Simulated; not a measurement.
# Ag2InCe, PBEsol: a self-consistent calculation at fixed positions

Program: an electronic-structure code (development build), plane waves with its own PAW datasets. The cell is a crystal's, with a point defect. It was generated, and needn't be a real material.

## Input

Lengths are in Å, energies in eV and positions fractional. Keys for the starting density, mixing and convergence are left out.

```yaml
crystal:
  lattice:
    - [0.00237, 3.563843, 3.545487]
    - [3.594675, -0.018241, 3.566099]
    - [3.585485, 3.575264, -0.009051]
  atoms:
    - { symbol: Ag, position: [0.51645, 0.504584, 0.495605] }
    - { symbol: Ag, position: [0.244936, 0.232419, 0.262962] }
    - { symbol: In, position: [0.730283, 0.759374, 0.763201] }
    - { symbol: Ce, position: [0.993989, 0.012663, 0.002819] }
kpoints:
  mp_grid: { grid: [5, 4, 4], shift: [0.0, 0.0, 0.0] }
magnetization:
  spin_polarized: false
scf:
  occupations: { method: fermi_dirac, width: 0.0781 }
  lower_state_search: "off"
hamiltonian:
  pseudopotentials: { kind: paw }
  xc: pbesol
basis:
  ecutwfc: 420
```

## Result

- Free energy: -27055.2554 eV per cell, -6763.8138 eV per atom (its zero depends on the PAW datasets)
- Energy extrapolated to zero smearing: -27055.1826 eV per cell
- Valence electrons: 63
- k-points at the start of the run: 42
- Spin: not polarised

Electrons near each atom are the smooth valence density's integral over a sphere (radii in Å: Ag 1.40, In 1.40, Ce 1.40). The spheres may overlap, only waves up to 11 Å⁻¹ are summed, and the values aren't ionic charges.

| Atom | Electrons |
|---|---|
| Ag 1 | 17.98 |
| Ag 2 | 18.06 |
| In 3 | 11.55 |
| Ce 4 | 9.35 |

Long-wave Fourier components of the smooth valence density, as its integral over the cell times exp(-iG·r), in electrons:

| h k l | d, Å | Re | Im |
|---|---|---|---|
| 0 1 0 | 4.148 | -6.01 | -5.69 |
| 0 0 1 | 4.133 | -8.67 | -6.16 |
| 1 1 1 | 4.119 | -9.25 | 6.78 |
| 1 0 0 | 4.116 | -8.85 | -3.88 |
| 0 1 1 | 3.589 | -2.73 | 0.23 |
| 1 0 1 | 3.579 | -2.82 | -0.60 |
| 1 1 0 | 3.560 | -2.78 | -4.67 |
| 1 -1 0 | 2.537 | 31.3 | -0.15 |
| 0 1 -1 | 2.534 | 31.2 | 1.43 |
| 1 1 2 | 2.532 | 31.3 | -1.95 |
| 1 2 1 | 2.532 | 31.1 | -0.52 |
| 1 0 -1 | 2.523 | 31.0 | 1.28 |
| 2 1 1 | 2.514 | 30.8 | -0.64 |
| 0 2 1 | 2.167 | -9.48 | 3.89 |

This state isn't known to be the ground state.
